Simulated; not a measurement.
# F6Br2, PBE: a self-consistent calculation at fixed positions

Program: an electronic-structure code (development build), plane waves with its own PAW datasets. The cell is strained, with displaced atoms. It was generated, and needn't be a real material.

## Input

Lengths are in Å, energies in eV and positions fractional. Keys for the starting density, mixing and convergence are left out.

```yaml
crystal:
  lattice:
    - [2.721655, 3.70924, 0.015669]
    - [2.705267, -3.697317, -0.021754]
    - [0.007584, -0.033934, -6.609606]
  atoms:
    - { symbol: F, position: [0.115985, 0.876261, 0.019191] }
    - { symbol: F, position: [0.877069, 0.119743, 0.523855] }
    - { symbol: F, position: [0.548209, 0.452345, 0.786503] }
    - { symbol: F, position: [0.424757, 0.572112, 0.276433] }
    - { symbol: F, position: [0.222165, 0.756216, 0.676698] }
    - { symbol: F, position: [0.717514, 0.265883, 0.201426] }
    - { symbol: Br, position: [0.353812, 0.653294, 0.914593] }
    - { symbol: Br, position: [0.636859, 0.348735, 0.432169] }
kpoints:
  mp_grid: { grid: [4, 4, 3], shift: [0.5, 0.0, 0.5] }
magnetization:
  spin_polarized: false
scf:
  occupations: { method: fermi_dirac }
  lower_state_search: "off"
hamiltonian:
  pseudopotentials: { kind: paw }
  xc: pbe
basis:
  ecutwfc: 420
```

## Result

- Free energy: -10406.1983 eV per cell, -1300.7748 eV per atom (its zero depends on the PAW datasets)
- Energy extrapolated to zero smearing: -10406.1982 eV per cell
- Valence electrons: 56
- k-points at the start of the run: 24
- Spin: not polarised

Electrons near each atom are the smooth valence density's integral over a sphere (radii in Å: F 0.96, Br 1.40). The spheres may overlap, only waves up to 11 Å⁻¹ are summed, and the values aren't ionic charges.

| Atom | Electrons |
|---|---|
| F 1 | 6.68 |
| F 2 | 6.66 |
| F 3 | 6.79 |
| F 4 | 6.67 |
| F 5 | 6.66 |
| F 6 | 6.77 |
| Br 7 | 7.19 |
| Br 8 | 7.17 |

Long-wave Fourier components of the smooth valence density, as its integral over the cell times exp(-iG·r), in electrons:

| h k l | d, Å | Re | Im |
|---|---|---|---|
| 0 0 1 | 6.609 | -0.78 | 0.23 |
| 1 0 0 | 4.387 | -7.68 | -1.06 |
| 0 1 0 | 4.368 | -7.61 | 1.15 |
| 1 -1 0 | 3.703 | -4.11 | -1.67 |
| 1 0 -1 | 3.662 | -8.34 | -9.32 |
| 0 1 1 | 3.658 | -8.59 | 8.40 |
| 1 0 1 | 3.648 | 6.84 | -5.82 |
| 0 1 -1 | 3.631 | 7.36 | 7.32 |
| 0 0 2 | 3.305 | -3.91 | -1.43 |
| 1 -1 -1 | 3.245 | -1.61 | -8.63 |
| 1 -1 1 | 3.217 | 4.20 | -6.36 |
| 1 1 0 | 2.713 | 34.0 | 1.73 |
| 0 1 2 | 2.646 | 15.1 | -7.09 |
| 1 0 -2 | 2.645 | 14.9 | 7.78 |

This state isn't known to be the ground state.
